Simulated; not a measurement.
# ClLuO4Tl2, PBE: a self-consistent calculation at fixed positions

Program: an electronic-structure code (development build), plane waves with its own PAW datasets. The cell is a known structure type with other elements put in, then strained and with its atoms displaced. It was generated, and needn't be a real material.

## Input

Lengths are in Å, energies in eV and positions fractional. Keys for the starting density, mixing and convergence are left out.

```yaml
crystal:
  lattice:
    - [3.816673, -0.096778, -0.033061]
    - [-0.096778, 3.927777, 0.034324]
    - [-0.076581, 0.079508, 8.797262]
  atoms:
    - { symbol: Cl, position: [0.00052, 0.997689, 0.499324] }
    - { symbol: Lu, position: [0.996885, 0.996626, 0.003994] }
    - { symbol: O, position: [0.484354, 0.995183, 0.844087] }
    - { symbol: O, position: [0.985812, 0.489043, 0.848987] }
    - { symbol: O, position: [0.496842, 0.995506, 0.148958] }
    - { symbol: O, position: [0.994841, 0.504901, 0.155022] }
    - { symbol: Tl, position: [0.502099, 0.498542, 0.721707] }
    - { symbol: Tl, position: [0.501407, 0.511415, 0.274103] }
kpoints:
  mp_grid: { grid: [5, 5, 2], shift: [0.5, 0.0, 0.0] }
magnetization:
  spin_polarized: false
scf:
  occupations: { method: fermi_dirac }
  lower_state_search: "off"
hamiltonian:
  pseudopotentials: { kind: paw }
  xc: pbe
basis:
  ecutwfc: 420
```

## Result

- Free energy: -40970.4092 eV per cell, -5121.3011 eV per atom (its zero depends on the PAW datasets)
- Energy extrapolated to zero smearing: -40970.3703 eV per cell
- Valence electrons: 82
- k-points at the start of the run: 26
- Spin: not polarised

Electrons near each atom are the smooth valence density's integral over a sphere (radii in Å: Cl 1.28, Lu 1.40, O 0.95, Tl 1.40). The spheres may overlap, only waves up to 11 Å⁻¹ are summed, and the values aren't ionic charges.

| Atom | Electrons |
|---|---|
| Cl 1 | 6.10 |
| Lu 2 | 22.92 |
| O 3 | 5.61 |
| O 4 | 5.62 |
| O 5 | 5.65 |
| O 6 | 5.64 |
| Tl 7 | 11.23 |
| Tl 8 | 11.26 |

Long-wave Fourier components of the smooth valence density, as its integral over the cell times exp(-iG·r), in electrons:

| h k l | d, Å | Re | Im |
|---|---|---|---|
| 0 0 1 | 8.795 | 26.6 | -0.60 |
| 0 0 2 | 4.398 | 0.53 | -1.51 |
| 0 1 0 | 3.924 | 7.20 | 1.13 |
| 1 0 0 | 3.813 | 7.11 | 0.57 |
| 0 1 1 | 3.606 | 18.3 | 0.03 |
| 0 1 -1 | 3.561 | 16.1 | 0.60 |
| 1 0 -1 | 3.520 | 16.9 | 1.00 |
| 1 0 1 | 3.477 | 17.0 | -0.25 |
| 0 1 2 | 2.953 | 33.6 | -0.72 |
| 0 0 3 | 2.932 | 2.80 | -1.31 |
| 1 0 -2 | 2.905 | 32.6 | 0.46 |
| 0 1 -2 | 2.903 | 32.6 | 0.68 |
| 1 0 2 | 2.857 | 32.3 | -0.05 |
| 1 -1 0 | 2.805 | 15.2 | -0.44 |

This state isn't known to be the ground state.
